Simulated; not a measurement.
# Zn4As2O10, PBE: a self-consistent calculation at fixed positions

Program: an electronic-structure code (development build), plane waves with its own PAW datasets. The cell is strained, with displaced atoms. It was generated, and needn't be a real material.

## Input

Lengths are in Å, energies in eV and positions fractional. Keys for the starting density, mixing and convergence are left out.

```yaml
crystal:
  lattice:
    - [6.07873, 0.013748, 0.072684]
    - [1.613248, 6.524143, 0.089618]
    - [-0.171579, -1.357688, 5.244567]
  atoms:
    - { symbol: Zn, position: [0.747979, 0.503685, 0.391212] }
    - { symbol: Zn, position: [0.244983, 0.505383, 0.612907] }
    - { symbol: Zn, position: [0.266293, 0.185198, 0.023572] }
    - { symbol: Zn, position: [0.72632, 0.814372, 0.970161] }
    - { symbol: As, position: [0.743284, 0.277694, 0.819501] }
    - { symbol: As, position: [0.249569, 0.720574, 0.168785] }
    - { symbol: O, position: [0.026753, 0.13966, 0.757129] }
    - { symbol: O, position: [0.96144, 0.867, 0.243122] }
    - { symbol: O, position: [0.60889, 0.131213, 0.935462] }
    - { symbol: O, position: [0.389995, 0.879477, 0.059139] }
    - { symbol: O, position: [0.609015, 0.337903, 0.575483] }
    - { symbol: O, position: [0.387906, 0.673284, 0.427733] }
    - { symbol: O, position: [0.248386, 0.50526, 0.96014] }
    - { symbol: O, position: [0.750875, 0.499067, 0.045605] }
    - { symbol: O, position: [0.106235, 0.308314, 0.356036] }
    - { symbol: O, position: [0.88431, 0.702606, 0.638236] }
kpoints:
  mp_grid: { grid: [3, 3, 4], shift: [0.0, 0.5, 0.0] }
magnetization:
  spin_polarized: false
scf:
  occupations: { method: fermi_dirac }
  lower_state_search: "off"
hamiltonian:
  pseudopotentials: { kind: paw }
  xc: pbe
basis:
  ecutwfc: 420
```

## Result

- Free energy: -28654.5930 eV per cell, -1790.9121 eV per atom (its zero depends on the PAW datasets)
- Energy extrapolated to zero smearing: -28654.4249 eV per cell
- Valence electrons: 138
- k-points at the start of the run: 19
- Spin: not polarised

Electrons near each atom are the smooth valence density's integral over a sphere (radii in Å: Zn 1.40, As 1.40, O 0.95). The spheres may overlap, only waves up to 11 Å⁻¹ are summed, and the values aren't ionic charges.

| Atom | Electrons |
|---|---|
| Zn 1 | 11.76 |
| Zn 2 | 11.65 |
| Zn 3 | 11.46 |
| Zn 4 | 11.48 |
| As 5 | 16.99 |
| As 6 | 16.71 |
| O 7 | 5.64 |
| O 8 | 5.59 |
| O 9 | 5.83 |
| O 10 | 5.77 |
| O 11 | 5.87 |
| O 12 | 5.80 |
| O 13 | 5.91 |
| O 14 | 5.83 |
| O 15 | 5.49 |
| O 16 | 5.50 |

Long-wave Fourier components of the smooth valence density, as its integral over the cell times exp(-iG·r), in electrons:

| h k l | d, Å | Re | Im |
|---|---|---|---|
| 0 1 0 | 6.330 | -22.9 | 0.65 |
| 1 0 0 | 5.893 | -0.48 | 0.50 |
| 0 0 1 | 5.261 | 20.3 | 0.98 |
| 1 1 0 | 4.960 | 10.1 | 0.07 |
| 0 1 -1 | 4.629 | -0.28 | -0.37 |
| 1 0 1 | 4.003 | -24.3 | -1.93 |
| 1 1 -1 | 3.926 | 1.88 | -0.44 |
| 1 -1 0 | 3.868 | -6.57 | 0.20 |
| 1 0 -1 | 3.850 | 9.30 | -0.54 |
| 0 1 1 | 3.639 | 45.6 | -0.06 |
| 1 -1 1 | 3.409 | -9.51 | -0.34 |
| 1 1 1 | 3.358 | -23.0 | 0.87 |
| 0 2 0 | 3.165 | -17.6 | -0.59 |
| 1 2 0 | 3.125 | -18.2 | -0.73 |

This state isn't known to be the ground state.
